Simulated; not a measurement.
# Rh3In3Tm3, PBE: a self-consistent calculation at fixed positions

Program: an electronic-structure code (development build), plane waves with its own PAW datasets. The cell matches entry 1534754 of the Crystallography Open Database, at 1.021 times its volume per atom.

## Input

Lengths are in Å, energies in eV and positions fractional. Keys for the starting density, mixing and convergence are left out.

```yaml
crystal:
  lattice:
    - [3.761656, 6.515377, 0.0]
    - [-3.761656, 6.515377, 0.0]
    - [0.0, 0.0, 3.830982]
  atoms:
    - { symbol: Rh, position: [0.0, 0.0, 0.5] }
    - { symbol: In, position: [0.74116, 0.25884, 0.0] }
    - { symbol: In, position: [0.25884, 0.0, 0.0] }
    - { symbol: In, position: [0.0, 0.74116, 0.0] }
    - { symbol: Tm, position: [0.40473, 0.59527, 0.5] }
    - { symbol: Tm, position: [0.59527, 0.0, 0.5] }
    - { symbol: Tm, position: [0.0, 0.40473, 0.5] }
    - { symbol: Rh, position: [0.3333, 0.3334, 0.0] }
    - { symbol: Rh, position: [0.6667, 0.6666, 0.0] }
kpoints:
  mp_grid: { grid: [3, 3, 5], shift: [0.0, 0.0, 0.5] }
magnetization:
  spin_polarized: false
scf:
  occupations: { method: fermi_dirac }
  lower_state_search: "off"
hamiltonian:
  pseudopotentials: { kind: paw }
  xc: pbe
basis:
  ecutwfc: 420
```

## Result

- Free energy: -74742.0738 eV per cell, -8304.6749 eV per atom (its zero depends on the PAW datasets)
- Energy extrapolated to zero smearing: -74741.4836 eV per cell
- Valence electrons: 159
- k-points at the start of the run: 12
- Spin: not polarised

Electrons near each atom are the smooth valence density's integral over a sphere (radii in Å: Rh 1.40, In 1.40, Tm 1.40). The spheres may overlap, only waves up to 11 Å⁻¹ are summed, and the values aren't ionic charges.

| Atom | Electrons |
|---|---|
| Rh 1 | 16.41 |
| In 2 | 11.64 |
| In 3 | 11.64 |
| In 4 | 11.64 |
| Tm 5 | 20.92 |
| Tm 6 | 20.92 |
| Tm 7 | 20.92 |
| Rh 8 | 16.24 |
| Rh 9 | 16.24 |

Long-wave Fourier components of the smooth valence density, as its integral over the cell times exp(-iG·r), in electrons:

| h k l | d, Å | Re | Im |
|---|---|---|---|
| 0 1 0 | 6.515 | -3.50 | 0.00 |
| 1 0 0 | 6.515 | -3.49 | 0.00 |
| 1 1 0 | 6.515 | -3.49 | 0.00 |
| 0 0 1 | 3.831 | -13.4 | 0.00 |
| 1 2 0 | 3.762 | 5.22 | 17.4 |
| 1 -1 0 | 3.762 | 5.22 | 17.4 |
| 2 1 0 | 3.762 | 5.22 | -17.4 |
| 0 1 1 | 3.302 | -5.14 | 0.00 |
| 0 1 -1 | 3.302 | -5.14 | 0.00 |
| 1 0 1 | 3.302 | -5.12 | 0.00 |
| 1 0 -1 | 3.302 | -5.12 | 0.00 |
| 1 1 1 | 3.302 | -5.12 | 0.00 |
| 1 1 -1 | 3.302 | -5.12 | 0.00 |
| 0 2 0 | 3.258 | 20.6 | 0.00 |

This state isn't known to be the ground state.
